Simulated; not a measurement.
# Y2Rh6, r2SCAN: a self-consistent calculation at fixed positions

Program: an electronic-structure code (development build), plane waves with its own PAW datasets. The cell is a known structure type with other elements put in, at an estimated volume. It was generated, and needn't be a real material.

## Input

Lengths are in Å, energies in eV and positions fractional. Keys for the starting density, mixing and convergence are left out.

```yaml
crystal:
  lattice:
    - [5.76415, 0.0, 0.0]
    - [-2.882075, 4.991904, 0.0]
    - [0.0, 0.0, 4.598213]
  atoms:
    - { symbol: "Y", position: [0.3333, 0.6667, 0.25] }
    - { symbol: "Y", position: [0.6666, 0.3333, 0.75] }
    - { symbol: Rh, position: [0.833, 0.666, 0.25] }
    - { symbol: Rh, position: [0.167, 0.833, 0.75] }
    - { symbol: Rh, position: [0.334, 0.167, 0.25] }
    - { symbol: Rh, position: [0.167, 0.334, 0.75] }
    - { symbol: Rh, position: [0.833, 0.167, 0.25] }
    - { symbol: Rh, position: [0.666, 0.833, 0.75] }
kpoints:
  mp_grid: { grid: [4, 4, 4], shift: [0.0, 0.0, 0.0] }
magnetization:
  spin_polarized: false
scf:
  occupations: { method: tetrahedron }
  lower_state_search: "off"
hamiltonian:
  pseudopotentials: { kind: paw }
  xc: r2scan
basis:
  ecutwfc: 500
```

## Result

- Free energy: -46214.5264 eV per cell, -5776.8158 eV per atom (its zero depends on the PAW datasets)
- Valence electrons: 124
- k-points at the start of the run: 21
- Spin: not polarised

Electrons near each atom are the smooth valence density's integral over a sphere (radii in Å: Y 1.40, Rh 1.40). The spheres may overlap, only waves up to 11 Å⁻¹ are summed, and the values aren't ionic charges.

| Atom | Electrons |
|---|---|
| Y 1 | 9.16 |
| Y 2 | 9.16 |
| Rh 3 | 16.28 |
| Rh 4 | 16.28 |
| Rh 5 | 16.28 |
| Rh 6 | 16.28 |
| Rh 7 | 16.28 |
| Rh 8 | 16.28 |

Long-wave Fourier components of the smooth valence density, as its integral over the cell times exp(-iG·r), in electrons:

| h k l | d, Å | Re | Im |
|---|---|---|---|
| 0 1 0 | 4.992 | 5.91 | 0.00 |
| 1 0 0 | 4.992 | 5.90 | 0.00 |
| 1 -1 0 | 4.992 | 5.90 | 0.00 |
| 0 1 1 | 3.382 | -10.1 | 0.00 |
| 0 1 -1 | 3.382 | 10.1 | 0.00 |
| 1 0 1 | 3.382 | 10.1 | 0.00 |
| 1 0 -1 | 3.382 | -10.1 | 0.00 |
| 1 -1 1 | 3.382 | -10.1 | 0.00 |
| 1 -1 -1 | 3.382 | 10.1 | 0.00 |
| 1 1 0 | 2.882 | -10.6 | 0.00 |
| 1 -2 0 | 2.882 | -10.6 | 0.00 |
| 2 -1 0 | 2.882 | -10.6 | 0.01 |
| 0 2 0 | 2.496 | -30.9 | 0.00 |
| 2 0 0 | 2.496 | -30.9 | 0.00 |

This state isn't known to be the ground state.
